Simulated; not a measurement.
# Cu4As4Se4, a composed functional: a self-consistent calculation at fixed positions

Program: an electronic-structure code (development build), plane waves with its own PAW datasets. The cell is a slab in vacuum. It was generated, and needn't be a real material.

## Input

Lengths are in Å, energies in eV and positions fractional. Keys for the starting density, mixing and convergence are left out.

```yaml
crystal:
  lattice:
    - [6.104592, 0.0, 0.0]
    - [-0.033303, 6.056425, 0.0]
    - [0.0, 0.0, 21.72411327]
  atoms:
    - { symbol: Cu, position: [0.002803, 0.001652, 0.5713054], spin: 1.0 }
    - { symbol: Cu, position: [0.512325, 0.516953, 0.56758587], spin: 1.0 }
    - { symbol: Cu, position: [0.029952, 0.509477, 0.43268585], spin: 1.0 }
    - { symbol: Cu, position: [0.519781, 0.01205, 0.42642277], spin: 1.0 }
    - { symbol: As, position: [0.609682, 0.626359, 0.46907119] }
    - { symbol: As, position: [0.118908, 0.872764, 0.4013532] }
    - { symbol: As, position: [0.326791, 0.054018, 0.54488171] }
    - { symbol: As, position: [0.91545, 0.384561, 0.60071129] }
    - { symbol: Se, position: [0.413793, 0.377851, 0.39127029] }
    - { symbol: Se, position: [0.858451, 0.121146, 0.47134528] }
    - { symbol: Se, position: [0.59006, 0.864464, 0.60872972] }
    - { symbol: Se, position: [0.127833, 0.635985, 0.54174081] }
kpoints:
  mp_grid: { grid: [3, 3, 1], shift: [0.5, 0.0, 0.0] }
magnetization:
  spin_polarized: true
scf:
  occupations: { method: fermi_dirac }
hamiltonian:
  pseudopotentials: { kind: paw }
  xc: { exchange: rpbe, correlation: lda }
efield:
  axis: 3
  dipole_correction: true
basis:
  ecutwfc: 420
```

## Result

- Free energy: -68296.2743 eV per cell, -5691.3562 eV per atom (its zero depends on the PAW datasets)
- Energy extrapolated to zero smearing: -68296.1683 eV per cell
- Valence electrons: 200
- k-points at the start of the run: 5
- Spin: collinear, with every site's spin moment under 0.01 μB

Electrons near each atom are the smooth valence density's integral over a sphere (radii in Å: Cu 1.40, As 1.40, Se 1.40). The spheres may overlap, only waves up to 11 Å⁻¹ are summed, and the values aren't ionic charges.

| Atom | Electrons |
|---|---|
| Cu 1 | 18.91 |
| Cu 2 | 18.58 |
| Cu 3 | 18.41 |
| Cu 4 | 18.49 |
| As 5 | 13.92 |
| As 6 | 13.80 |
| As 7 | 14.19 |
| As 8 | 13.93 |
| Se 9 | 14.94 |
| Se 10 | 15.04 |
| Se 11 | 15.03 |
| Se 12 | 15.16 |

Long-wave Fourier components of the smooth valence density, as the integral over the cell of the density times exp(-iG·r), in electrons:

| h k l | d, Å | Re | Im |
|---|---|---|---|
| 0 0 1 | 21.724 | -177 | 2.48 |
| 0 0 2 | 10.862 | 116 | -4.35 |
| 0 0 3 | 7.241 | -39.7 | 5.27 |
| 1 0 0 | 6.104 | -0.83 | -4.56 |
| 0 1 0 | 6.056 | 2.68 | 8.90 |
| 1 0 1 | 5.877 | -10.7 | 7.27 |
| 1 0 -1 | 5.877 | 9.23 | 0.27 |
| 0 1 1 | 5.834 | -7.11 | -6.22 |
| 0 1 -1 | 5.834 | 2.24 | -10.3 |
| 0 0 4 | 5.431 | -27.0 | -5.16 |
| 1 0 2 | 5.322 | 16.6 | -7.25 |
| 1 0 -2 | 5.322 | -8.09 | 4.07 |
| 0 1 2 | 5.290 | 8.84 | 3.84 |
| 0 1 -2 | 5.290 | -5.47 | 9.24 |

This state isn't known to be the ground state.
